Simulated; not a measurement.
# Ag6Se4Rb2, PBE: a self-consistent calculation at fixed positions

Program: an electronic-structure code (development build), plane waves with its own PAW datasets. The cell is strained, with displaced atoms. It was generated, and needn't be a real material.

## Input

Lengths are in Å, energies in eV and positions fractional. Keys for the starting density, mixing and convergence are left out.

```yaml
crystal:
  lattice:
    - [-0.052727, 4.406357, -0.00356]
    - [8.155894, -2.302806, 0.059758]
    - [3.448464, -0.036413, -8.125076]
  atoms:
    - { symbol: Ag, position: [0.047624, 0.076566, 0.589352] }
    - { symbol: Ag, position: [0.855753, 0.882583, 0.374655] }
    - { symbol: Se, position: [0.520461, 0.046038, 0.750036] }
    - { symbol: Se, position: [0.429698, 0.946348, 0.216398] }
    - { symbol: Ag, position: [0.530222, 0.202573, 0.380891] }
    - { symbol: Ag, position: [0.406623, 0.838471, 0.635668] }
    - { symbol: Ag, position: [0.693599, 0.400253, 0.525468] }
    - { symbol: Ag, position: [0.254782, 0.619873, 0.411362] }
    - { symbol: Se, position: [0.184671, 0.392347, 0.325778] }
    - { symbol: Se, position: [0.824645, 0.622496, 0.664142] }
    - { symbol: Rb, position: [0.084747, 0.293095, 0.904711] }
    - { symbol: Rb, position: [0.796347, 0.727601, 0.03495] }
kpoints:
  mp_grid: { grid: [4, 3, 3], shift: [0.5, 0.5, 0.0] }
magnetization:
  spin_polarized: false
scf:
  occupations: { method: fermi_dirac }
hamiltonian:
  pseudopotentials: { kind: paw }
  xc: pbe
basis:
  ecutwfc: 420
```

## Result

- Free energy: -73956.7415 eV per cell, -6163.0618 eV per atom (its zero depends on the PAW datasets)
- Energy extrapolated to zero smearing: -73956.7392 eV per cell
- Valence electrons: 196
- k-points at the start of the run: 18
- Spin: not polarised

Electrons near each atom are the smooth valence density's integral over a sphere (radii in Å: Ag 1.40, Se 1.40, Rb 1.40). The spheres may overlap, only waves up to 11 Å⁻¹ are summed, and the values aren't ionic charges.

| Atom | Electrons |
|---|---|
| Ag 1 | 18.24 |
| Ag 2 | 18.18 |
| Se 3 | 15.28 |
| Se 4 | 15.11 |
| Ag 5 | 18.27 |
| Ag 6 | 18.25 |
| Ag 7 | 18.26 |
| Ag 8 | 18.33 |
| Se 9 | 15.31 |
| Se 10 | 15.06 |
| Rb 11 | 7.45 |
| Rb 12 | 7.46 |

Long-wave Fourier components of the smooth valence density, as its integral over the cell times exp(-iG·r), in electrons:

| h k l | d, Å | Re | Im |
|---|---|---|---|
| 0 0 1 | 8.149 | -82.7 | -5.86 |
| 0 1 0 | 7.505 | 19.0 | 5.50 |
| 0 1 1 | 7.027 | -0.52 | 10.0 |
| 0 1 -1 | 4.695 | 8.15 | -5.12 |
| 0 1 2 | 4.349 | -3.57 | -23.3 |
| 1 -1 0 | 4.253 | -16.9 | -5.22 |
| 1 0 0 | 4.201 | -16.4 | -0.55 |
| 0 0 2 | 4.075 | -4.61 | 7.04 |
| 0 2 1 | 4.050 | 17.1 | 3.74 |
| 1 -1 -1 | 3.949 | -9.93 | 12.4 |
| 1 0 1 | 3.912 | -12.0 | 1.34 |
| 0 2 0 | 3.752 | 10.3 | 8.60 |
| 1 -1 1 | 3.615 | 16.1 | 4.73 |
| 1 0 -1 | 3.579 | 18.2 | -3.48 |

This state isn't known to be the ground state.
